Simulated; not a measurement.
# Eu4Pd4Ge4, PBE: a self-consistent calculation at fixed positions

Program: an electronic-structure code (development build), plane waves with its own PAW datasets. The cell is strained, with displaced atoms. It was generated, and needn't be a real material.

## Input

Lengths are in Å, energies in eV and positions fractional. Keys for the starting density, mixing and convergence are left out.

```yaml
crystal:
  lattice:
    - [6.273428, 0.002593, 0.024378]
    - [0.002574, 6.111298, -0.077465]
    - [-2.480225, -0.089619, 7.191944]
  atoms:
    - { symbol: Eu, position: [0.324433, 0.146215, 0.10971] }
    - { symbol: Eu, position: [0.188192, 0.627249, 0.389027] }
    - { symbol: Eu, position: [0.688719, 0.862416, 0.888651] }
    - { symbol: Eu, position: [0.818094, 0.366679, 0.608756] }
    - { symbol: Pd, position: [0.926182, 0.087804, 0.315504] }
    - { symbol: Pd, position: [0.577674, 0.601584, 0.198132] }
    - { symbol: Pd, position: [0.079952, 0.903996, 0.69004] }
    - { symbol: Pd, position: [0.424765, 0.391326, 0.818127] }
    - { symbol: Ge, position: [0.308482, 0.125025, 0.555181] }
    - { symbol: Ge, position: [0.17922, 0.630698, 0.948875] }
    - { symbol: Ge, position: [0.687333, 0.869529, 0.448033] }
    - { symbol: Ge, position: [0.815723, 0.367367, 0.058034] }
kpoints:
  mp_grid: { grid: [3, 3, 3], shift: [0.5, 0.5, 0.5] }
magnetization:
  spin_polarized: false
scf:
  occupations: { method: fermi_dirac }
  lower_state_search: "off"
hamiltonian:
  pseudopotentials: { kind: paw }
  xc: pbe
basis:
  ecutwfc: 420
```

## Result

- Free energy: -80120.0849 eV per cell, -6676.6737 eV per atom (its zero depends on the PAW datasets)
- Energy extrapolated to zero smearing: -80118.2999 eV per cell
- Valence electrons: 196
- k-points at the start of the run: 14
- Spin: not polarised

Electrons near each atom are the smooth valence density's integral over a sphere (radii in Å: Eu 1.40, Pd 1.40, Ge 1.40). The spheres may overlap, only waves up to 11 Å⁻¹ are summed, and the values aren't ionic charges.

| Atom | Electrons |
|---|---|
| Eu 1 | 14.67 |
| Eu 2 | 14.69 |
| Eu 3 | 14.67 |
| Eu 4 | 14.68 |
| Pd 5 | 17.39 |
| Pd 6 | 17.40 |
| Pd 7 | 17.39 |
| Pd 8 | 17.40 |
| Ge 9 | 13.06 |
| Ge 10 | 12.96 |
| Ge 11 | 13.07 |
| Ge 12 | 12.98 |

Long-wave Fourier components of the smooth valence density, as its integral over the cell times exp(-iG·r), in electrons:

| h k l | d, Å | Re | Im |
|---|---|---|---|
| 0 0 1 | 7.200 | -0.68 | -0.73 |
| 0 1 0 | 6.110 | 0.41 | -0.54 |
| 1 0 0 | 5.939 | 0.60 | -0.03 |
| 1 0 -1 | 5.541 | -29.7 | -1.44 |
| 0 1 -1 | 4.717 | -23.5 | -3.31 |
| 0 1 1 | 4.602 | -21.7 | 0.49 |
| 1 -1 0 | 4.274 | 17.9 | -0.99 |
| 1 1 0 | 4.243 | 14.4 | 1.56 |
| 1 1 -1 | 4.130 | 16.3 | 4.24 |
| 1 -1 -1 | 4.080 | -21.4 | -0.76 |
| 1 0 1 | 3.993 | -6.86 | 0.73 |
| 1 0 -2 | 3.643 | 1.50 | 0.28 |
| 0 0 2 | 3.600 | 3.42 | 1.67 |
| 1 -1 1 | 3.371 | 21.8 | -2.40 |

This state isn't known to be the ground state.
